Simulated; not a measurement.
# Ge4Se8Sn, r2SCAN: a self-consistent calculation at fixed positions

Program: an electronic-structure code (development build), plane waves with its own PAW datasets. The cell is a crystal's, with a point defect. It was generated, and needn't be a real material.

## Input

Lengths are in Å, energies in eV and positions fractional. Keys for the starting density, mixing and convergence are left out.

```yaml
crystal:
  lattice:
    - [0.111369, 6.334267, 5.825791]
    - [4.997452, -3.147001, 2.984278]
    - [4.894686, 3.153936, -2.807346]
  atoms:
    - { symbol: Ge, position: [0.13463, 0.121446, 0.875663] }
    - { symbol: Ge, position: [0.626409, 0.611092, 0.377988] }
    - { symbol: Ge, position: [0.379746, 0.370338, 0.621016] }
    - { symbol: Ge, position: [0.856969, 0.871991, 0.164688] }
    - { symbol: Se, position: [0.118623, 0.008055, 0.226882] }
    - { symbol: Se, position: [0.614238, 0.520404, 0.738203] }
    - { symbol: Se, position: [0.390004, 0.486543, 0.285616] }
    - { symbol: Se, position: [0.900278, 0.996422, 0.768658] }
    - { symbol: Se, position: [0.15046, 0.47889, 0.767505] }
    - { symbol: Se, position: [0.651454, 0.970688, 0.264421] }
    - { symbol: Se, position: [0.353545, 0.011382, 0.757576] }
    - { symbol: Se, position: [0.839024, 0.521364, 0.23647] }
    - { symbol: Sn, position: [0.212347, 0.733151, 0.062661] }
kpoints:
  mp_grid: { grid: [2, 3, 3], shift: [0.0, 0.0, 0.0] }
magnetization:
  spin_polarized: false
scf:
  occupations: { method: fermi_dirac }
  lower_state_search: "off"
hamiltonian:
  pseudopotentials: { kind: paw }
  xc: r2scan
basis:
  ecutwfc: 500
```

## Result

- Free energy: -67072.2091 eV per cell, -5159.4007 eV per atom (its zero depends on the PAW datasets)
- Energy extrapolated to zero smearing: -67072.1517 eV per cell
- Valence electrons: 198
- k-points at the start of the run: 10
- Spin: not polarised

Electrons near each atom are the smooth valence density's integral over a sphere (radii in Å: Ge 1.40, Se 1.40, Sn 1.40). The spheres may overlap, only waves up to 11 Å⁻¹ are summed, and the values aren't ionic charges.

| Atom | Electrons |
|---|---|
| Ge 1 | 13.58 |
| Ge 2 | 13.57 |
| Ge 3 | 13.41 |
| Ge 4 | 13.63 |
| Se 5 | 15.32 |
| Se 6 | 15.06 |
| Se 7 | 15.33 |
| Se 8 | 15.01 |
| Se 9 | 15.17 |
| Se 10 | 15.45 |
| Se 11 | 15.29 |
| Se 12 | 15.31 |
| Sn 13 | 12.45 |

Long-wave Fourier components of the smooth valence density, as its integral over the cell times exp(-iG·r), in electrons:

| h k l | d, Å | Re | Im |
|---|---|---|---|
| 1 0 0 | 8.573 | 0.41 | -11.8 |
| 0 1 0 | 6.541 | -1.66 | 13.2 |
| 0 0 1 | 6.376 | 10.0 | -5.96 |
| 1 0 1 | 5.327 | 64.1 | -13.5 |
| 1 -1 0 | 5.321 | 56.0 | -3.47 |
| 1 1 0 | 5.088 | 11.7 | 0.19 |
| 0 1 1 | 4.944 | 57.8 | 9.46 |
| 1 0 -1 | 4.929 | 0.16 | -12.0 |
| 1 1 1 | 4.335 | 10.3 | -4.19 |
| 2 0 0 | 4.287 | -20.8 | -6.04 |
| 0 1 -1 | 4.263 | -5.34 | 8.40 |
| 1 -1 -1 | 4.232 | -12.4 | -3.74 |
| 1 -1 1 | 3.952 | -13.8 | -2.02 |
| 2 0 1 | 3.699 | -11.6 | 2.25 |

This state isn't known to be the ground state.
